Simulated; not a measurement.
# Te2Rb4O6, r2SCAN: a self-consistent calculation at fixed positions

Program: an electronic-structure code (development build), plane waves with its own PAW datasets. The cell is strained, with displaced atoms. It was generated, and needn't be a real material.

## Input

Lengths are in Å, energies in eV and positions fractional. Keys for the starting density, mixing and convergence are left out.

```yaml
crystal:
  lattice:
    - [-0.007341, 6.570188, 0.020705]
    - [5.644753, -3.291461, -0.009986]
    - [-0.000489, -0.023932, -7.57809]
  atoms:
    - { symbol: Te, position: [0.346311, 0.685487, 0.63918] }
    - { symbol: Te, position: [0.669457, 0.327636, 0.357639] }
    - { symbol: Rb, position: [0.662837, 0.322482, 0.875337] }
    - { symbol: Rb, position: [0.328806, 0.675731, 0.11648] }
    - { symbol: O, position: [0.768568, 0.543641, 0.546919] }
    - { symbol: O, position: [0.231746, 0.463718, 0.457095] }
    - { symbol: Rb, position: [0.999003, 0.998601, 0.49258] }
    - { symbol: Rb, position: [0.00369, 0.006985, 0.997639] }
    - { symbol: O, position: [0.200329, 0.808336, 0.782109] }
    - { symbol: O, position: [0.386002, 0.200949, 0.230317] }
    - { symbol: O, position: [0.811171, 0.195506, 0.219872] }
    - { symbol: O, position: [0.616557, 0.802161, 0.790169] }
kpoints:
  mp_grid: { grid: [3, 3, 3], shift: [0.5, 0.0, 0.0] }
magnetization:
  spin_polarized: false
scf:
  occupations: { method: fermi_dirac }
  lower_state_search: "off"
hamiltonian:
  pseudopotentials: { kind: paw }
  xc: r2scan
basis:
  ecutwfc: 500
```

## Result

- Free energy: -30509.7388 eV per cell, -2542.4782 eV per atom (its zero depends on the PAW datasets)
- Energy extrapolated to zero smearing: -30509.6423 eV per cell
- Valence electrons: 104
- k-points at the start of the run: 14
- Spin: not polarised

Electrons near each atom are the smooth valence density's integral over a sphere (radii in Å: Te 1.40, Rb 1.40, O 0.95). The spheres may overlap, only waves up to 11 Å⁻¹ are summed, and the values aren't ionic charges.

| Atom | Electrons |
|---|---|
| Te 1 | 14.75 |
| Te 2 | 14.77 |
| Rb 3 | 7.46 |
| Rb 4 | 7.46 |
| O 5 | 5.66 |
| O 6 | 5.66 |
| Rb 7 | 7.50 |
| Rb 8 | 7.49 |
| O 9 | 5.68 |
| O 10 | 5.68 |
| O 11 | 5.69 |
| O 12 | 5.66 |

Long-wave Fourier components of the smooth valence density, as its integral over the cell times exp(-iG·r), in electrons:

| h k l | d, Å | Re | Im |
|---|---|---|---|
| 0 0 1 | 7.578 | -13.9 | -0.19 |
| 1 -1 0 | 5.683 | -10.8 | 0.32 |
| 1 0 0 | 5.672 | -10.4 | 0.38 |
| 0 1 0 | 5.641 | -7.03 | 0.43 |
| 1 -1 -1 | 4.558 | 9.46 | 0.65 |
| 1 0 -1 | 4.553 | -6.77 | 1.13 |
| 1 -1 1 | 4.535 | -7.44 | 0.43 |
| 1 0 1 | 4.529 | 9.87 | -1.72 |
| 0 1 -1 | 4.525 | 44.6 | -0.74 |
| 0 1 1 | 4.525 | -16.4 | 0.49 |
| 0 0 2 | 3.789 | -3.20 | 1.71 |
| 2 -1 0 | 3.285 | 31.0 | 0.02 |
| 1 -2 0 | 3.267 | 35.5 | 1.18 |
| 1 1 0 | 3.261 | 35.7 | -2.07 |

This state isn't known to be the ground state.
